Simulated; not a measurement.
# Si2ZrO8, PBE: a self-consistent calculation at fixed positions

Program: an electronic-structure code (development build), plane waves with its own PAW datasets. The cell is a crystal's, with a point defect. It was generated, and needn't be a real material.

## Input

Lengths are in Å, energies in eV and positions fractional. Keys for the starting density, mixing and convergence are left out.

```yaml
crystal:
  lattice:
    - [-3.271465, 3.209474, 2.979966]
    - [3.251734, -3.208066, 2.956539]
    - [3.339296, 3.275897, -2.978406]
  atoms:
    - { symbol: Si, position: [0.367683, 0.617349, 0.735596] }
    - { symbol: Si, position: [0.667236, 0.381174, 0.258475] }
    - { symbol: Zr, position: [0.134779, 0.864146, 0.244239] }
    - { symbol: O, position: [0.280915, 0.201349, 0.063535] }
    - { symbol: O, position: [0.226553, 0.651087, 0.95259] }
    - { symbol: O, position: [0.63036, 0.187127, 0.415138] }
    - { symbol: O, position: [0.157406, 0.231138, 0.558021] }
    - { symbol: O, position: [0.740636, 0.810759, 0.941185] }
    - { symbol: O, position: [0.819508, 0.758622, 0.45059] }
    - { symbol: O, position: [0.363746, 0.818626, 0.552427] }
    - { symbol: O, position: [0.806551, 0.375078, 0.060764] }
kpoints:
  mp_grid: { grid: [4, 4, 4], shift: [0.5, 0.5, 0.0] }
magnetization:
  spin_polarized: false
scf:
  occupations: { method: fermi_dirac }
  lower_state_search: "off"
hamiltonian:
  pseudopotentials: { kind: paw }
  xc: pbe
basis:
  ecutwfc: 420
```

## Result

- Free energy: -9993.0111 eV per cell, -908.4556 eV per atom (its zero depends on the PAW datasets)
- Energy extrapolated to zero smearing: -9992.7848 eV per cell
- Valence electrons: 68
- k-points at the start of the run: 32
- Spin: not polarised

Electrons near each atom are the smooth valence density's integral over a sphere (radii in Å: Si 1.40, Zr 1.40, O 0.95). The spheres may overlap, only waves up to 11 Å⁻¹ are summed, and the values aren't ionic charges.

| Atom | Electrons |
|---|---|
| Si 1 | 6.57 |
| Si 2 | 7.77 |
| Zr 3 | 10.48 |
| O 4 | 5.54 |
| O 5 | 5.75 |
| O 6 | 5.75 |
| O 7 | 5.63 |
| O 8 | 5.68 |
| O 9 | 5.57 |
| O 10 | 5.76 |
| O 11 | 5.80 |

Long-wave Fourier components of the smooth valence density, as its integral over the cell times exp(-iG·r), in electrons:

| h k l | d, Å | Re | Im |
|---|---|---|---|
| 0 0 1 | 4.671 | 0.31 | -9.68 |
| 1 -1 0 | 4.575 | -2.15 | -8.22 |
| 1 0 -1 | 4.425 | 0.38 | 4.42 |
| 0 1 0 | 4.396 | 4.36 | 6.42 |
| 1 0 0 | 4.380 | 2.45 | -5.59 |
| 0 1 -1 | 4.377 | -4.05 | 5.09 |
| 1 -1 -1 | 3.295 | 13.9 | -2.71 |
| 1 -1 1 | 3.242 | -14.2 | 2.01 |
| 1 1 -1 | 2.968 | -1.08 | 6.70 |
| 1 0 -2 | 2.657 | 7.71 | 4.46 |
| 0 1 1 | 2.645 | -8.30 | -2.66 |
| 0 1 -2 | 2.632 | 6.43 | -2.24 |
| 1 0 1 | 2.627 | 4.05 | -2.88 |
| 2 -1 -1 | 2.622 | -7.82 | -4.99 |

This state isn't known to be the ground state.
